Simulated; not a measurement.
# Pb2HgF4, HSE06: a self-consistent calculation at fixed positions

Program: an electronic-structure code (development build), plane waves with its own PAW datasets. The cell is a known structure type with other elements put in, at an estimated volume. It was generated, and needn't be a real material.

## Input

Lengths are in Å, energies in eV and positions fractional. Keys for the starting density, mixing and convergence are left out.

```yaml
crystal:
  lattice:
    - [0.0, 5.221109, 0.0]
    - [5.221109, 0.0, 0.0]
    - [2.610555, 2.610555, -5.220265]
  atoms:
    - { symbol: Pb, position: [0.75, 0.25, 0.5] }
    - { symbol: Hg, position: [0.0, 0.0, 0.0] }
    - { symbol: F, position: [0.365, 0.405, 0.73] }
    - { symbol: F, position: [0.595, 0.095, 0.27] }
    - { symbol: F, position: [0.905, 0.865, 0.73] }
    - { symbol: F, position: [0.135, 0.635, 0.27] }
    - { symbol: Pb, position: [0.5, 0.5, 0.0] }
kpoints:
  mp_grid: { grid: [2, 2, 2], shift: [0, 0, 0] }
magnetization:
  spin_polarized: false
scf:
  occupations: { method: fermi_dirac }
hamiltonian:
  pseudopotentials: { kind: paw }
  xc: hse06
basis:
  ecutwfc: 420
```

## Result

The hybrid ran on the mesh above. Its free energy and density were then corrected to a 4×4×4 mesh, by adding the change that a PBE run showed between the two meshes.

- Free energy: -40867.6662 eV per cell, -5838.2380 eV per atom (its zero depends on the PAW datasets)
- Valence electrons: 76
- k-points at the start of the run: 4
- Spin: not polarised

Electrons near each atom are the smooth valence density's integral over a sphere (radii in Å: Pb 1.40, Hg 1.40, F 0.96). The spheres may overlap, only waves up to 11 Å⁻¹ are summed, and the values aren't ionic charges.

| Atom | Electrons |
|---|---|
| Pb 1 | 11.85 |
| Hg 2 | 18.61 |
| F 3 | 6.73 |
| F 4 | 6.73 |
| F 5 | 6.73 |
| F 6 | 6.73 |
| Pb 7 | 11.85 |

Long-wave Fourier components of the smooth valence density, as its integral over the cell times exp(-iG·r), in electrons:

| h k l | d, Å | Re | Im |
|---|---|---|---|
| 0 0 1 | 5.220 | 13.6 | 0.00 |
| 0 1 0 | 4.670 | 6.01 | -7.75 |
| 0 1 1 | 4.670 | 6.01 | 7.75 |
| 1 0 0 | 4.670 | 6.01 | 7.75 |
| 1 0 1 | 4.670 | 6.01 | -7.75 |
| 1 1 1 | 3.692 | 14.1 | 0.00 |
| 1 -1 0 | 3.692 | 14.1 | 0.00 |
| 1 1 0 | 3.014 | 27.7 | 21.6 |
| 1 1 2 | 3.014 | 27.7 | -21.6 |
| 1 -1 1 | 3.014 | 27.7 | 21.6 |
| 1 -1 -1 | 3.014 | 27.7 | -21.6 |
| 0 1 2 | 2.896 | 4.97 | -8.68 |
| 0 1 -1 | 2.896 | 4.97 | 8.68 |
| 1 0 2 | 2.896 | 4.97 | 8.68 |

This state isn't known to be the ground state.
